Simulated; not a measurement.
# Si4Nb4Ir4, PBE: a self-consistent calculation at fixed positions

Program: an electronic-structure code (development build), plane waves with its own PAW datasets. The cell is strained, with displaced atoms. It was generated, and needn't be a real material.

## Input

Lengths are in Å, energies in eV and positions fractional. Keys for the starting density, mixing and convergence are left out.

```yaml
crystal:
  lattice:
    - [6.3668, -0.042747, -0.034543]
    - [-0.025296, 3.826163, 0.043833]
    - [-0.039198, 0.084056, 7.344568]
  atoms:
    - { symbol: Si, position: [0.689031, 0.276505, 0.413795] }
    - { symbol: Si, position: [0.757624, 0.73719, 0.887048] }
    - { symbol: Si, position: [0.224067, 0.278274, 0.111563] }
    - { symbol: Si, position: [0.269362, 0.791118, 0.622811] }
    - { symbol: Nb, position: [0.012173, 0.267457, 0.646005] }
    - { symbol: Nb, position: [0.514389, 0.749028, 0.176972] }
    - { symbol: Nb, position: [0.46757, 0.310424, 0.843914] }
    - { symbol: Nb, position: [0.997466, 0.767358, 0.327121] }
    - { symbol: Ir, position: [0.387458, 0.25005, 0.453715] }
    - { symbol: Ir, position: [0.153972, 0.682397, 0.935807] }
    - { symbol: Ir, position: [0.838628, 0.231828, 0.097442] }
    - { symbol: Ir, position: [0.678196, 0.740539, 0.559524] }
kpoints:
  mp_grid: { grid: [3, 5, 3], shift: [0.0, 0.5, 0.0] }
magnetization:
  spin_polarized: false
scf:
  occupations: { method: fermi_dirac, width: 0.0187 }
  lower_state_search: "off"
hamiltonian:
  pseudopotentials: { kind: paw }
  xc: pbe
basis:
  ecutwfc: 420
```

## Result

- Free energy: -68497.7024 eV per cell, -5708.1419 eV per atom (its zero depends on the PAW datasets)
- Energy extrapolated to zero smearing: -68497.6983 eV per cell
- Valence electrons: 136
- k-points at the start of the run: 23
- Spin: not polarised

Electrons near each atom are the smooth valence density's integral over a sphere (radii in Å: Si 1.40, Nb 1.40, Ir 1.40). The spheres may overlap, only waves up to 11 Å⁻¹ are summed, and the values aren't ionic charges.

| Atom | Electrons |
|---|---|
| Si 1 | 5.73 |
| Si 2 | 3.91 |
| Si 3 | 4.56 |
| Si 4 | 4.24 |
| Nb 5 | 11.44 |
| Nb 6 | 11.40 |
| Nb 7 | 11.52 |
| Nb 8 | 11.37 |
| Ir 9 | 16.70 |
| Ir 10 | 16.52 |
| Ir 11 | 16.26 |
| Ir 12 | 16.61 |

Long-wave Fourier components of the smooth valence density, as the integral over the cell of the density times exp(-iG·r), in electrons:

| h k l | d, Å | Re | Im |
|---|---|---|---|
| 0 0 1 | 7.343 | -3.36 | -2.80 |
| 1 0 0 | 6.366 | -2.15 | 2.08 |
| 1 0 -1 | 4.835 | 2.57 | -4.06 |
| 1 0 1 | 4.785 | 16.5 | -4.69 |
| 0 1 0 | 3.825 | -7.99 | -0.52 |
| 0 0 2 | 3.671 | 17.3 | -4.39 |
| 0 1 1 | 3.425 | -0.14 | -4.75 |
| 0 1 -1 | 3.361 | -8.76 | 7.42 |
| 1 -1 0 | 3.298 | 3.62 | 1.30 |
| 1 1 0 | 3.260 | -1.22 | 7.36 |
| 1 0 -2 | 3.195 | -24.5 | 3.57 |
| 2 0 0 | 3.183 | 10.1 | 1.53 |
| 1 0 2 | 3.166 | 18.0 | -5.52 |
| 1 -1 -1 | 3.037 | -25.3 | 3.47 |

This state isn't known to be the ground state.
